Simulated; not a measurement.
# Ca4Si6Ag2, r2SCAN with spin-orbit coupling: a self-consistent calculation at fixed positions

Program: an electronic-structure code (development build), plane waves with its own PAW datasets. The cell is strained, with displaced atoms. It was generated, and needn't be a real material.

## Input

Lengths are in Å, energies in eV and positions fractional. Keys for the starting density, mixing and convergence are left out.

```yaml
crystal:
  lattice:
    - [-4.268129, 7.231177, -0.094042]
    - [4.191712, -0.100653, 4.388057]
    - [4.105951, 7.137472, -0.085055]
  atoms:
    - { symbol: Ca, position: [0.237482, 0.477455, 0.762581] }
    - { symbol: Ca, position: [0.774922, 0.483014, 0.250207] }
    - { symbol: Ca, position: [0.244985, 0.533846, 0.241261] }
    - { symbol: Ca, position: [0.720567, 0.453936, 0.761502] }
    - { symbol: Si, position: [0.801575, 0.97291, 0.331845] }
    - { symbol: Si, position: [0.145667, 0.969228, 0.683972] }
    - { symbol: Si, position: [0.681266, 0.021854, 0.134506] }
    - { symbol: Si, position: [0.332015, 0.011081, 0.814809] }
    - { symbol: Si, position: [0.170532, 0.00721, 0.132777] }
    - { symbol: Si, position: [0.836497, 0.000488, 0.839294] }
    - { symbol: Ag, position: [0.671598, 0.011673, 0.662859] }
    - { symbol: Ag, position: [0.306244, 0.958474, 0.3592] }
kpoints:
  mp_grid: { grid: [3, 4, 3], shift: [0.0, 0.0, 0.5] }
magnetization:
  noncollinear: true
  spin_orbit: true
scf:
  occupations: { method: fermi_dirac }
hamiltonian:
  pseudopotentials: { kind: paw_fr }
  xc: r2scan
basis:
  ecutwfc: 500
```

## Result

- Free energy: -26315.4041 eV per cell, -2192.9503 eV per atom (its zero depends on the PAW datasets)
- Energy extrapolated to zero smearing: -26315.3695 eV per cell
- Valence electrons: 102
- k-points at the start of the run: 19
- Spin: spinor wavefunctions, with every site's spin moment under 0.01 μB

Electrons near each atom are the smooth valence density's integral over a sphere (radii in Å: Ca 1.40, Si 1.40, Ag 1.40). The spheres may overlap, only waves up to 11 Å⁻¹ are summed, and the values aren't ionic charges.

| Atom | Electrons |
|---|---|
| Ca 1 | 8.43 |
| Ca 2 | 8.43 |
| Ca 3 | 8.38 |
| Ca 4 | 8.40 |
| Si 5 | 3.39 |
| Si 6 | 3.52 |
| Si 7 | 3.60 |
| Si 8 | 3.61 |
| Si 9 | 3.43 |
| Si 10 | 3.56 |
| Ag 11 | 18.33 |
| Ag 12 | 18.29 |

Long-wave Fourier components of the smooth valence density, as its integral over the cell times exp(-iG·r), in electrons:

| h k l | d, Å | Re | Im |
|---|---|---|---|
| 1 0 1 | 7.181 | -13.3 | -2.49 |
| 1 -1 0 | 5.651 | -20.3 | 0.29 |
| 0 0 1 | 5.577 | -13.8 | 2.21 |
| 1 0 0 | 5.573 | -10.1 | -0.69 |
| 0 1 1 | 5.518 | -8.23 | -0.31 |
| 0 1 0 | 4.383 | 15.5 | 0.75 |
| 1 -1 -1 | 4.186 | 26.0 | -1.54 |
| 2 -1 1 | 3.819 | 25.3 | -0.33 |
| 1 -1 1 | 3.783 | -7.98 | 4.57 |
| 1 0 2 | 3.756 | 24.0 | -1.77 |
| 2 0 1 | 3.752 | 28.7 | 2.54 |
| 1 1 1 | 3.700 | -16.7 | -0.03 |
| 1 1 2 | 3.697 | 23.5 | -0.34 |
| 2 -1 0 | 3.652 | 4.17 | -1.28 |

This state isn't known to be the ground state.
